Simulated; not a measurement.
# Na6I6, a composed functional: a self-consistent calculation at fixed positions

Program: an electronic-structure code (development build), plane waves with its own PAW datasets. The cell is a slab in vacuum. It was generated, and needn't be a real material.

## Input

Lengths are in Å, energies in eV and positions fractional. Keys for the starting density, mixing and convergence are left out.

```yaml
crystal:
  lattice:
    - [8.150573, 0.0, 0.0]
    - [0.372326, 8.962122, 0.0]
    - [0.0, 0.0, 15.317118]
  atoms:
    - { symbol: Na, position: [0.522777, 0.088502, 0.253806] }
    - { symbol: Na, position: [0.047579, 0.705343, 0.242317] }
    - { symbol: Na, position: [0.52842, 0.563332, 0.429051] }
    - { symbol: Na, position: [0.026857, 0.23496, 0.093733] }
    - { symbol: Na, position: [0.565111, 0.577815, 0.103232] }
    - { symbol: Na, position: [0.064836, 0.228635, 0.420228] }
    - { symbol: I, position: [0.934493, 0.549654, 0.436741] }
    - { symbol: I, position: [0.416414, 0.219041, 0.076641] }
    - { symbol: I, position: [0.911685, 0.542425, 0.083839] }
    - { symbol: I, position: [0.411066, 0.230757, 0.429923] }
    - { symbol: I, position: [0.923284, 0.085711, 0.270753] }
    - { symbol: I, position: [0.411606, 0.725992, 0.258416] }
kpoints:
  mp_grid: { grid: [3, 2, 1], shift: [0.0, 0.5, 0.0] }
magnetization:
  spin_polarized: false
scf:
  occupations: { method: gaussian, width: 0.0675 }
  lower_state_search: "off"
hamiltonian:
  pseudopotentials: { kind: paw }
  xc: { exchange: rpbe, correlation: lda }
basis:
  ecutwfc: 420
```

## Result

- Free energy: -54518.1245 eV per cell, -4543.1770 eV per atom (its zero depends on the PAW datasets)
- Energy extrapolated to zero smearing: -54518.1245 eV per cell
- Valence electrons: 156
- k-points at the start of the run: 3
- Spin: not polarised

Electrons near each atom are the smooth valence density's integral over a sphere (radii in Å: Na 1.40, I 1.40). The spheres may overlap, only waves up to 11 Å⁻¹ are summed, and the values aren't ionic charges.

| Atom | Electrons |
|---|---|
| Na 1 | 8.16 |
| Na 2 | 8.17 |
| Na 3 | 8.12 |
| Na 4 | 8.18 |
| Na 5 | 8.20 |
| Na 6 | 8.26 |
| I 7 | 15.13 |
| I 8 | 15.13 |
| I 9 | 15.18 |
| I 10 | 15.17 |
| I 11 | 15.17 |
| I 12 | 15.17 |

Long-wave Fourier components of the smooth valence density, as its integral over the cell times exp(-iG·r), in electrons:

| h k l | d, Å | Re | Im |
|---|---|---|---|
| 0 0 1 | 15.317 | -5.48 | -98.5 |
| 0 1 0 | 8.962 | -22.8 | -20.9 |
| 1 0 0 | 8.143 | 1.21 | -3.84 |
| 0 1 1 | 7.735 | -3.10 | 3.03 |
| 0 1 -1 | 7.735 | 4.12 | -1.37 |
| 0 0 2 | 7.659 | 5.37 | -0.04 |
| 1 0 1 | 7.191 | -3.55 | 3.58 |
| 1 0 -1 | 7.191 | 1.66 | 4.76 |
| 1 1 0 | 6.155 | -21.2 | -7.96 |
| 1 -1 0 | 5.906 | 1.86 | -15.2 |
| 0 1 2 | 5.822 | -32.8 | -21.2 |
| 0 1 -2 | 5.822 | -35.6 | -33.5 |
| 1 1 1 | 5.712 | -7.17 | -4.24 |
| 1 1 -1 | 5.712 | 3.53 | -1.31 |

This state isn't known to be the ground state.
